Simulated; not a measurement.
# Cu2O4Ga2, a composed functional: a self-consistent calculation at fixed positions

Program: an electronic-structure code (development build), plane waves with its own PAW datasets. The cell matches entry 1531589 of the Crystallography Open Database, at 1.004 times its volume per atom.

## Input

Lengths are in Å, energies in eV and positions fractional. Keys for the starting density, mixing and convergence are left out.

```yaml
crystal:
  lattice:
    - [3.01458684, 0.0, 0.0]
    - [-1.50729342, 2.61070629, 0.0]
    - [0.0, 0.0, 11.45452892]
  atoms:
    - { symbol: Cu, position: [0.3333, 0.6667, 0.25] }
    - { symbol: Cu, position: [0.6666, 0.3333, 0.75] }
    - { symbol: O, position: [0.3333, 0.6667, 0.0882] }
    - { symbol: O, position: [0.6666, 0.3333, 0.5882] }
    - { symbol: O, position: [0.3333, 0.6667, 0.4118] }
    - { symbol: O, position: [0.6667, 0.3334, 0.9118] }
    - { symbol: Ga, position: [0.0, 0.0, 0.0] }
    - { symbol: Ga, position: [0.0, 0.0, 0.5] }
kpoints:
  mp_grid: { grid: [7, 7, 2], shift: [0.0, 0.0, 0.5] }
magnetization:
  spin_polarized: false
scf:
  occupations: { method: cold, width: 0.0203 }
  lower_state_search: "off"
hamiltonian:
  pseudopotentials: { kind: paw }
  xc: { exchange: { pbe: 0.42, rpw86: 0.58 }, correlation: lyp }
basis:
  ecutwfc: 420
```

## Result

- Free energy: -23172.4946 eV per cell, -2896.5618 eV per atom (its zero depends on the PAW datasets)
- Energy extrapolated to zero smearing: -23172.4946 eV per cell
- Valence electrons: 88
- k-points at the start of the run: 49
- Spin: not polarised

Electrons near each atom are the smooth valence density's integral over a sphere (radii in Å: Cu 1.40, O 0.95, Ga 1.40). The spheres may overlap, only waves up to 11 Å⁻¹ are summed, and the values aren't ionic charges.

| Atom | Electrons |
|---|---|
| Cu 1 | 18.91 |
| Cu 2 | 18.91 |
| O 3 | 5.78 |
| O 4 | 5.78 |
| O 5 | 5.78 |
| O 6 | 5.78 |
| Ga 7 | 12.76 |
| Ga 8 | 12.76 |

Long-wave Fourier components of the smooth valence density, as the integral over the cell of the density times exp(-iG·r), in electrons:

| h k l | d, Å | Re | Im |
|---|---|---|---|
| 0 0 2 | 5.727 | -2.20 | 0.00 |
| 0 0 4 | 2.864 | 35.7 | 0.00 |
| 1 0 0 | 2.611 | -5.01 | -0.01 |
| 1 -1 0 | 2.611 | -5.01 | -0.01 |
| 0 1 0 | 2.611 | -5.00 | 0.00 |
| 1 0 1 | 2.545 | -30.4 | -0.01 |
| 1 0 -1 | 2.545 | 30.4 | 0.01 |
| 1 -1 1 | 2.545 | 30.4 | 0.01 |
| 1 -1 -1 | 2.545 | -30.4 | -0.01 |
| 0 1 1 | 2.545 | 30.4 | 0.00 |
| 0 1 -1 | 2.545 | -30.4 | 0.00 |
| 1 0 2 | 2.376 | 25.3 | 0.01 |
| 1 0 -2 | 2.376 | 25.3 | 0.00 |
| 1 -1 2 | 2.376 | 25.3 | 0.00 |

This state isn't known to be the ground state.
